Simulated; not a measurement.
# Se6Yb2Nd2, PBE: a self-consistent calculation at fixed positions

Program: an electronic-structure code (development build), plane waves with its own PAW datasets. The cell matches entry 1532902 of the Crystallography Open Database, at 0.993 times its volume per atom.

## Input

Lengths are in Å, energies in eV and positions fractional. Keys for the starting density, mixing and convergence are left out.

```yaml
crystal:
  lattice:
    - [3.992722, 0.0, 0.0]
    - [1.996361, -6.50919, 0.0]
    - [0.0, 0.0, -9.837373]
  atoms:
    - { symbol: Se, position: [0.088, 0.824, 0.75] }
    - { symbol: Se, position: [0.912, 0.176, 0.25] }
    - { symbol: Yb, position: [0.0, 0.0, 0.0] }
    - { symbol: Yb, position: [0.0, 0.0, 0.5] }
    - { symbol: Se, position: [0.35551, 0.28898, 0.9366] }
    - { symbol: Se, position: [0.64449, 0.71102, 0.4366] }
    - { symbol: Se, position: [0.64449, 0.71102, 0.0634] }
    - { symbol: Se, position: [0.35551, 0.28898, 0.5634] }
    - { symbol: Nd, position: [0.74853, 0.50294, 0.75] }
    - { symbol: Nd, position: [0.25147, 0.49706, 0.25] }
kpoints:
  mp_grid: { grid: [5, 3, 2], shift: [0.5, 0.5, 0.0] }
magnetization:
  spin_polarized: false
scf:
  occupations: { method: fermi_dirac }
  lower_state_search: "off"
hamiltonian:
  pseudopotentials: { kind: paw }
  xc: pbe
basis:
  ecutwfc: 420
```

## Result

- Free energy: -75080.5578 eV per cell, -7508.0558 eV per atom (its zero depends on the PAW datasets)
- Energy extrapolated to zero smearing: -75079.8451 eV per cell
- Valence electrons: 172
- k-points at the start of the run: 16
- Spin: not polarised

Electrons near each atom are the smooth valence density's integral over a sphere (radii in Å: Se 1.40, Yb 1.40, Nd 1.40). The spheres may overlap, only waves up to 11 Å⁻¹ are summed, and the values aren't ionic charges.

| Atom | Electrons |
|---|---|
| Se 1 | 15.15 |
| Se 2 | 15.15 |
| Yb 3 | 22.09 |
| Yb 4 | 22.09 |
| Se 5 | 15.07 |
| Se 6 | 15.07 |
| Se 7 | 15.07 |
| Se 8 | 15.07 |
| Nd 9 | 11.42 |
| Nd 10 | 11.42 |

Long-wave Fourier components of the smooth valence density, as its integral over the cell times exp(-iG·r), in electrons:

| h k l | d, Å | Re | Im |
|---|---|---|---|
| 0 1 0 | 6.509 | 19.3 | 0.00 |
| 0 1 1 | 5.428 | -4.41 | 0.00 |
| 0 1 -1 | 5.428 | 4.41 | 0.00 |
| 0 0 2 | 4.919 | 31.3 | 0.00 |
| 0 1 2 | 3.924 | 34.6 | 0.00 |
| 0 1 -2 | 3.924 | 34.6 | 0.00 |
| 1 0 0 | 3.817 | 27.3 | 0.00 |
| 1 1 0 | 3.817 | 27.3 | 0.00 |
| 1 0 1 | 3.559 | 11.8 | 0.00 |
| 1 0 -1 | 3.559 | -11.8 | 0.00 |
| 1 1 1 | 3.559 | -11.8 | 0.00 |
| 1 1 -1 | 3.559 | 11.8 | 0.00 |
| 0 2 0 | 3.255 | -5.65 | 0.00 |
| 0 2 1 | 3.090 | -25.4 | 0.00 |

This state isn't known to be the ground state.
